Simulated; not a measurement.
# Bi2O4Br2Sr2, a composed functional: a self-consistent calculation at fixed positions

Program: an electronic-structure code (development build), plane waves with its own PAW datasets. The cell is a slab in vacuum. It was generated, and needn't be a real material.

## Input

Lengths are in Å, energies in eV and positions fractional. Keys for the starting density, mixing and convergence are left out.

```yaml
crystal:
  lattice:
    - [7.010256, 0.0, 0.0]
    - [-0.007113, -5.412511, 0.0]
    - [0.0, 0.0, 15.777645]
  atoms:
    - { symbol: Bi, position: [0.402409, 0.713383, 0.255724] }
    - { symbol: Bi, position: [0.133085, 0.192565, 0.313557] }
    - { symbol: O, position: [0.024782, 0.012626, 0.028514] }
    - { symbol: O, position: [0.205806, 0.465836, 0.197321] }
    - { symbol: O, position: [0.196581, 0.967059, 0.195849] }
    - { symbol: O, position: [0.031603, 0.49539, 0.026908] }
    - { symbol: Br, position: [0.51493, 0.754016, 0.031108] }
    - { symbol: Br, position: [0.685262, 0.214248, 0.195975] }
    - { symbol: Sr, position: [0.932078, 0.727901, 0.150308] }
    - { symbol: Sr, position: [0.294952, 0.249453, 0.077898] }
kpoints:
  mp_grid: { grid: [3, 4, 1], shift: [0.0, 0.5, 0.0] }
magnetization:
  spin_polarized: false
scf:
  occupations: { method: fermi_dirac }
  lower_state_search: "off"
hamiltonian:
  pseudopotentials: { kind: paw }
  xc: { exchange: rpw86, correlation: lyp }
basis:
  ecutwfc: 420
```

## Result

- Free energy: -40026.8787 eV per cell, -4002.6879 eV per atom (its zero depends on the PAW datasets)
- Energy extrapolated to zero smearing: -40026.7071 eV per cell
- Valence electrons: 88
- k-points at the start of the run: 6
- Spin: not polarised

Electrons near each atom are the smooth valence density's integral over a sphere (radii in Å: Bi 1.40, O 0.95, Br 1.40, Sr 1.40). The spheres may overlap, only waves up to 11 Å⁻¹ are summed, and the values aren't ionic charges.

| Atom | Electrons |
|---|---|
| Bi 1 | 12.73 |
| Bi 2 | 12.66 |
| O 3 | 5.30 |
| O 4 | 5.66 |
| O 5 | 5.64 |
| O 6 | 5.32 |
| Br 7 | 5.99 |
| Br 8 | 6.04 |
| Sr 9 | 8.09 |
| Sr 10 | 8.14 |

Long-wave Fourier components of the smooth valence density, as the integral over the cell of the density times exp(-iG·r), in electrons:

| h k l | d, Å | Re | Im |
|---|---|---|---|
| 0 0 1 | 15.778 | 32.8 | -61.0 |
| 0 0 2 | 7.889 | -17.6 | -22.2 |
| 1 0 0 | 7.010 | 9.89 | -28.4 |
| 1 0 1 | 6.406 | -16.9 | -8.29 |
| 1 0 -1 | 6.406 | 27.7 | 0.03 |
| 0 1 0 | 5.412 | 1.85 | -0.21 |
| 0 0 3 | 5.259 | 6.09 | 6.64 |
| 1 0 2 | 5.240 | 4.98 | 8.83 |
| 1 0 -2 | 5.240 | 5.57 | 13.2 |
| 0 1 1 | 5.120 | -1.97 | 2.98 |
| 0 1 -1 | 5.120 | -1.09 | 6.07 |
| 0 1 2 | 4.463 | 5.24 | 1.03 |
| 0 1 -2 | 4.463 | -6.55 | -4.04 |
| 1 -1 0 | 4.287 | 9.96 | 10.1 |

This state isn't known to be the ground state.
